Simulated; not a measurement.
# Cu2Ga2Se4, PBEsol: a self-consistent calculation at fixed positions

Program: an electronic-structure code (development build), plane waves with its own PAW datasets. The cell is strained, with displaced atoms. It was generated, and needn't be a real material.

## Input

Lengths are in Å, energies in eV and positions fractional. Keys for the starting density, mixing and convergence are left out.

```yaml
crystal:
  lattice:
    - [-0.000267, 5.621946, 0.000447]
    - [5.627343, -0.000267, 0.001428]
    - [2.812137, 2.810401, -5.519287]
  atoms:
    - { symbol: Cu, position: [0.027017, 0.010049, 0.992496], spin: 1, spin_axis: [0.95881, 0.25859, 0.11751] }
    - { symbol: Cu, position: [0.763537, 0.240744, 0.486675], spin: 1, spin_axis: [0.59212, -0.09287, 0.80048] }
    - { symbol: Ga, position: [0.489663, 0.500944, 0.011763] }
    - { symbol: Ga, position: [0.248973, 0.74273, 0.514172] }
    - { symbol: Se, position: [0.354982, 0.36557, 0.757938] }
    - { symbol: Se, position: [0.618561, 0.127113, 0.252911] }
    - { symbol: Se, position: [0.882734, 0.891241, 0.729842] }
    - { symbol: Se, position: [0.126429, 0.632094, 0.243368] }
kpoints:
  mp_grid: { grid: [4, 4, 3], shift: [0.5, 0.5, 0.5] }
magnetization:
  noncollinear: true
  spin_orbit: false
scf:
  occupations: { method: fermi_dirac }
hamiltonian:
  pseudopotentials: { kind: paw }
  xc: pbesol
basis:
  ecutwfc: 420
```

## Result

- Free energy: -42364.0559 eV per cell, -5295.5070 eV per atom (its zero depends on the PAW datasets)
- Energy extrapolated to zero smearing: -42364.0554 eV per cell
- Valence electrons: 128
- k-points at the start of the run: 24
- Spin: spinor wavefunctions, with every site's spin moment under 0.01 μB

Electrons near each atom are the smooth valence density's integral over a sphere (radii in Å: Cu 1.40, Ga 1.40, Se 1.40). The spheres may overlap, only waves up to 11 Å⁻¹ are summed, and the values aren't ionic charges.

| Atom | Electrons |
|---|---|
| Cu 1 | 18.71 |
| Cu 2 | 18.64 |
| Ga 3 | 12.11 |
| Ga 4 | 12.18 |
| Se 5 | 15.21 |
| Se 6 | 15.14 |
| Se 7 | 15.16 |
| Se 8 | 15.17 |

Long-wave Fourier components of the smooth valence density, as its integral over the cell times exp(-iG·r), in electrons:

| h k l | d, Å | Re | Im |
|---|---|---|---|
| 0 0 1 | 5.520 | -0.69 | -0.57 |
| 0 1 0 | 5.015 | 8.33 | -8.34 |
| 0 1 1 | 5.013 | 2.74 | 6.61 |
| 1 0 0 | 5.010 | 8.62 | 0.26 |
| 1 0 1 | 5.010 | 6.88 | -8.18 |
| 1 -1 0 | 3.977 | 0.03 | 2.10 |
| 1 1 1 | 3.977 | -0.14 | -5.12 |
| 1 1 0 | 3.228 | 48.3 | 42.3 |
| 1 -1 1 | 3.227 | 45.2 | 42.3 |
| 1 -1 -1 | 3.227 | 49.3 | -49.2 |
| 1 1 2 | 3.226 | 50.8 | -47.3 |
| 0 1 -1 | 3.081 | 3.71 | 1.75 |
| 1 0 -1 | 3.079 | 0.17 | -13.5 |
| 0 1 2 | 3.079 | 12.5 | -4.20 |

This state isn't known to be the ground state.
